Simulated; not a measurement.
# BeAuTi2N2Br2, PBE: a self-consistent calculation at fixed positions

Program: an electronic-structure code (development build), plane waves with its own PAW datasets. The cell is a stack of two films. It was generated, and needn't be a real material.

## Input

Lengths are in Å, energies in eV and positions fractional. Keys for the starting density, mixing and convergence are left out.

```yaml
crystal:
  lattice:
    - [3.502113, 0.002841, -0.000253]
    - [0.002603, 3.204243, 0.001781]
    - [-0.000946, 0.007263, 13.10064]
  atoms:
    - { symbol: Be, position: [0.106492, 0.064118, 0.134117] }
    - { symbol: Au, position: [0.571117, 0.486314, 0.02999] }
    - { symbol: Ti, position: [0.110116, 0.2752, 0.857481] }
    - { symbol: Ti, position: [0.687258, 0.728205, 0.7575] }
    - { symbol: "N", position: [0.185953, 0.697922, 0.769029] }
    - { symbol: "N", position: [0.624908, 0.180717, 0.844982] }
    - { symbol: Br, position: [0.167888, 0.666191, 0.302659] }
    - { symbol: Br, position: [0.666987, 0.197406, 0.553151] }
kpoints:
  mp_grid: { grid: [5, 6, 2], shift: [0.5, 0.0, 0.0] }
magnetization:
  spin_polarized: false
scf:
  occupations: { method: fermi_dirac }
  lower_state_search: "off"
hamiltonian:
  pseudopotentials: { kind: paw }
  xc: pbe
basis:
  ecutwfc: 420
```

## Result

- Free energy: -24577.1921 eV per cell, -3072.1490 eV per atom (its zero depends on the PAW datasets)
- Energy extrapolated to zero smearing: -24577.1293 eV per cell
- Valence electrons: 69
- k-points at the start of the run: 32
- Spin: not polarised

Electrons near each atom are the smooth valence density's integral over a sphere (radii in Å: Be 1.31, Au 1.40, Ti 1.40, N 1.02, Br 1.40). The spheres may overlap, only waves up to 11 Å⁻¹ are summed, and the values aren't ionic charges.

| Atom | Electrons |
|---|---|
| Be 1 | 1.27 |
| Au 2 | 17.75 |
| Ti 3 | 12.74 |
| Ti 4 | 12.66 |
| N 5 | 5.37 |
| N 6 | 5.33 |
| Br 7 | 5.92 |
| Br 8 | 5.90 |

Long-wave Fourier components of the smooth valence density, as its integral over the cell times exp(-iG·r), in electrons:

| h k l | d, Å | Re | Im |
|---|---|---|---|
| 0 0 1 | 13.101 | 22.0 | 20.5 |
| 0 0 2 | 6.550 | -3.32 | 8.96 |
| 0 0 3 | 4.367 | -1.96 | -10.2 |
| 1 0 0 | 3.502 | -9.45 | 6.72 |
| 1 0 -1 | 3.383 | -2.63 | 0.88 |
| 1 0 1 | 3.383 | -12.8 | 2.45 |
| 0 0 4 | 3.275 | 11.4 | -24.3 |
| 0 1 0 | 3.204 | -14.3 | -1.40 |
| 0 1 1 | 3.113 | -11.2 | -3.10 |
| 0 1 -1 | 3.112 | -13.0 | -6.85 |
| 1 0 -2 | 3.089 | -18.3 | -3.51 |
| 1 0 2 | 3.088 | -4.15 | 14.0 |
| 0 1 2 | 2.880 | -2.20 | -9.74 |
| 0 1 -2 | 2.877 | -11.7 | -14.4 |

This state isn't known to be the ground state.
